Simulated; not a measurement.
# O7Cs4W2, a composed functional: a self-consistent calculation at fixed positions

Program: an electronic-structure code (development build), plane waves with its own PAW datasets. The cell is a crystal's, with a point defect. It was generated, and needn't be a real material.

## Input

Lengths are in Å, energies in eV and positions fractional. Keys for the starting density, mixing and convergence are left out.

```yaml
crystal:
  lattice:
    - [-0.058472, 6.396514, -0.01025]
    - [6.592759, -3.257989, -0.004551]
    - [3.507626, -0.020295, -7.172516]
  atoms:
    - { symbol: O, position: [0.083031, 0.155275, 0.639112] }
    - { symbol: O, position: [0.899153, 0.824044, 0.342863] }
    - { symbol: Cs, position: [0.487386, 0.018289, 0.74642] }
    - { symbol: Cs, position: [0.498032, 0.967588, 0.253494] }
    - { symbol: O, position: [0.400104, 0.292348, 0.922063] }
    - { symbol: O, position: [0.105741, 0.713649, 0.090188] }
    - { symbol: O, position: [0.615275, 0.696619, 0.067726] }
    - { symbol: O, position: [0.87303, 0.273864, 0.944144] }
    - { symbol: O, position: [0.623332, 0.280435, 0.382971] }
    - { symbol: W, position: [0.206181, 0.368511, 0.775717] }
    - { symbol: W, position: [0.811533, 0.650442, 0.207849] }
    - { symbol: Cs, position: [0.825365, 0.671689, 0.745663] }
    - { symbol: Cs, position: [0.158832, 0.288588, 0.251892] }
kpoints:
  mp_grid: { grid: [3, 3, 3], shift: [0.0, 0.5, 0.0] }
magnetization:
  spin_polarized: false
scf:
  occupations: { method: fermi_dirac }
  lower_state_search: "off"
hamiltonian:
  pseudopotentials: { kind: paw }
  xc: { exchange: { pbe: 0.1, rpbe: 0.9 }, correlation: vwn5 }
basis:
  ecutwfc: 420
```

## Result

- Free energy: -47982.2304 eV per cell, -3690.9408 eV per atom (its zero depends on the PAW datasets)
- Energy extrapolated to zero smearing: -47982.2094 eV per cell
- Valence electrons: 106
- k-points at the start of the run: 14
- Spin: not polarised

Electrons near each atom are the smooth valence density's integral over a sphere (radii in Å: O 0.95, Cs 1.40, W 1.40). The spheres may overlap, only waves up to 11 Å⁻¹ are summed, and the values aren't ionic charges.

| Atom | Electrons |
|---|---|
| O 1 | 5.52 |
| O 2 | 5.68 |
| Cs 3 | 6.76 |
| Cs 4 | 6.77 |
| O 5 | 5.71 |
| O 6 | 5.67 |
| O 7 | 5.81 |
| O 8 | 5.52 |
| O 9 | 5.55 |
| W 10 | 12.39 |
| W 11 | 13.19 |
| Cs 12 | 6.78 |
| Cs 13 | 6.78 |

Long-wave Fourier components of the smooth valence density, as its integral over the cell times exp(-iG·r), in electrons:

| h k l | d, Å | Re | Im |
|---|---|---|---|
| 0 0 1 | 7.167 | 14.0 | -4.75 |
| 0 1 1 | 6.040 | 10.1 | 3.65 |
| 0 1 0 | 5.891 | -6.81 | -4.74 |
| 1 -1 0 | 5.663 | 14.5 | -6.24 |
| 1 0 0 | 5.580 | 5.91 | 4.70 |
| 1 -1 -1 | 4.978 | 12.6 | -0.05 |
| 1 0 1 | 4.938 | 15.7 | -0.98 |
| 1 -1 1 | 4.051 | -14.2 | 3.89 |
| 1 0 -1 | 4.011 | -17.2 | -0.58 |
| 0 1 2 | 3.924 | 18.7 | -3.01 |
| 0 1 -1 | 3.803 | -28.0 | 4.69 |
| 1 -2 -1 | 3.624 | -6.77 | 2.42 |
| 0 0 2 | 3.584 | -22.2 | 2.06 |
| 1 1 1 | 3.564 | -2.97 | -3.24 |

This state isn't known to be the ground state.
